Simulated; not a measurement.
# GaO2Cu, r2SCAN: a self-consistent calculation at fixed positions

Program: an electronic-structure code (development build), plane waves with its own PAW datasets. The cell is strained, with displaced atoms. It was generated, and needn't be a real material.

## Input

Lengths are in Å, energies in eV and positions fractional. Keys for the starting density, mixing and convergence are left out.

```yaml
crystal:
  lattice:
    - [0.785996, -1.341277, -2.628823]
    - [0.017557, 1.588994, -2.64963]
    - [5.219165, 1.351348, 2.594493]
  atoms:
    - { symbol: Ga, position: [0.49428, 0.524075, 0.507867] }
    - { symbol: O, position: [0.113867, 0.077147, 0.327348] }
    - { symbol: O, position: [0.904334, 0.848464, 0.68232] }
    - { symbol: Cu, position: [0.995516, 0.998396, 0.996399] }
kpoints:
  mp_grid: { grid: [7, 7, 3], shift: [0.5, 0.0, 0.5] }
magnetization:
  spin_polarized: false
scf:
  occupations: { method: fermi_dirac }
hamiltonian:
  pseudopotentials: { kind: paw }
  xc: r2scan
basis:
  ecutwfc: 500
```

## Result

- Free energy: -11559.2626 eV per cell, -2889.8156 eV per atom (its zero depends on the PAW datasets)
- Energy extrapolated to zero smearing: -11559.2625 eV per cell
- Valence electrons: 44
- k-points at the start of the run: 74
- Spin: not polarised

Electrons near each atom are the smooth valence density's integral over a sphere (radii in Å: Ga 1.40, O 0.95, Cu 1.40). The spheres may overlap, only waves up to 11 Å⁻¹ are summed, and the values aren't ionic charges.

| Atom | Electrons |
|---|---|
| Ga 1 | 12.65 |
| O 2 | 5.76 |
| O 3 | 5.81 |
| Cu 4 | 18.93 |

Long-wave Fourier components of the smooth valence density, as the integral over the cell of the density times exp(-iG·r), in electrons:

| h k l | d, Å | Re | Im |
|---|---|---|---|
| 0 0 1 | 5.732 | 1.18 | 1.09 |
| 0 0 2 | 2.866 | 17.7 | 0.12 |
| 1 1 -1 | 2.636 | 11.7 | 2.11 |
| 0 1 0 | 2.621 | 11.3 | 2.83 |
| 1 0 0 | 2.593 | 11.6 | -0.28 |
| 1 1 0 | 2.560 | 23.1 | -0.14 |
| 0 1 -1 | 2.530 | 23.4 | -0.45 |
| 1 0 -1 | 2.501 | 22.9 | 0.71 |
| 0 1 1 | 2.260 | 13.6 | -2.44 |
| 1 1 -2 | 2.258 | 14.0 | -1.72 |
| 1 0 1 | 2.245 | 13.7 | 1.09 |
| 1 1 1 | 2.122 | -1.55 | 1.01 |
| 0 1 -2 | 2.095 | -1.47 | -1.88 |
| 1 0 -2 | 2.077 | -1.55 | -1.20 |

This state isn't known to be the ground state.
